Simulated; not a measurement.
# PbS, RPBE: a self-consistent calculation at fixed positions

Program: an electronic-structure code (development build), plane waves with its own PAW datasets. The cell is a known structure type with other elements put in, at an estimated volume. It was generated, and needn't be a real material.

## Input

Lengths are in Å, energies in eV and positions fractional. Keys for the starting density, mixing and convergence are left out.

```yaml
crystal:
  lattice:
    - [0.0, 2.984604, 2.984604]
    - [2.984604, 0.0, 2.984604]
    - [2.984604, 2.984604, 0.0]
  atoms:
    - { symbol: Pb, position: [0.0, 0.0, 0.0] }
    - { symbol: S, position: [0.5, 0.5, 0.5] }
kpoints:
  mp_grid: { grid: [5, 5, 5], shift: [0.0, 0.0, 0.0] }
magnetization:
  spin_polarized: false
scf:
  occupations: { method: fermi_dirac }
  lower_state_search: "off"
hamiltonian:
  pseudopotentials: { kind: paw }
  xc: rpbe
basis:
  ecutwfc: 420
```

## Result

- Free energy: -12828.2951 eV per cell, -6414.1475 eV per atom (its zero depends on the PAW datasets)
- Energy extrapolated to zero smearing: -12828.2950 eV per cell
- Valence electrons: 20
- k-points at the start of the run: 10
- Spin: not polarised

Electrons near each atom are the smooth valence density's integral over a sphere (radii in Å: Pb 1.40, S 1.32). The spheres may overlap, only waves up to 11 Å⁻¹ are summed, and the values aren't ionic charges.

| Atom | Electrons |
|---|---|
| Pb 1 | 11.84 |
| S 2 | 5.26 |

Long-wave Fourier components of the smooth valence density, as its integral over the cell times exp(-iG·r), in electrons:

| h k l | d, Å | Re | Im |
|---|---|---|---|
| 0 0 1 | 3.446 | 5.18 | 0.00 |
| 0 1 0 | 3.446 | 5.18 | 0.00 |
| 1 0 0 | 3.446 | 5.18 | 0.00 |
| 1 1 1 | 3.446 | 5.18 | 0.00 |
| 0 1 1 | 2.985 | 10.1 | 0.00 |
| 1 0 1 | 2.985 | 10.1 | 0.00 |
| 1 1 0 | 2.985 | 10.1 | 0.00 |
| 0 1 -1 | 2.110 | 5.69 | 0.00 |
| 1 0 -1 | 2.110 | 5.69 | 0.00 |
| 1 1 2 | 2.110 | 5.69 | 0.00 |
| 1 2 1 | 2.110 | 5.69 | 0.00 |
| 1 -1 0 | 2.110 | 5.69 | 0.00 |
| 2 1 1 | 2.110 | 5.69 | 0.00 |
| 0 1 2 | 1.800 | 3.14 | 0.00 |

This state isn't known to be the ground state.
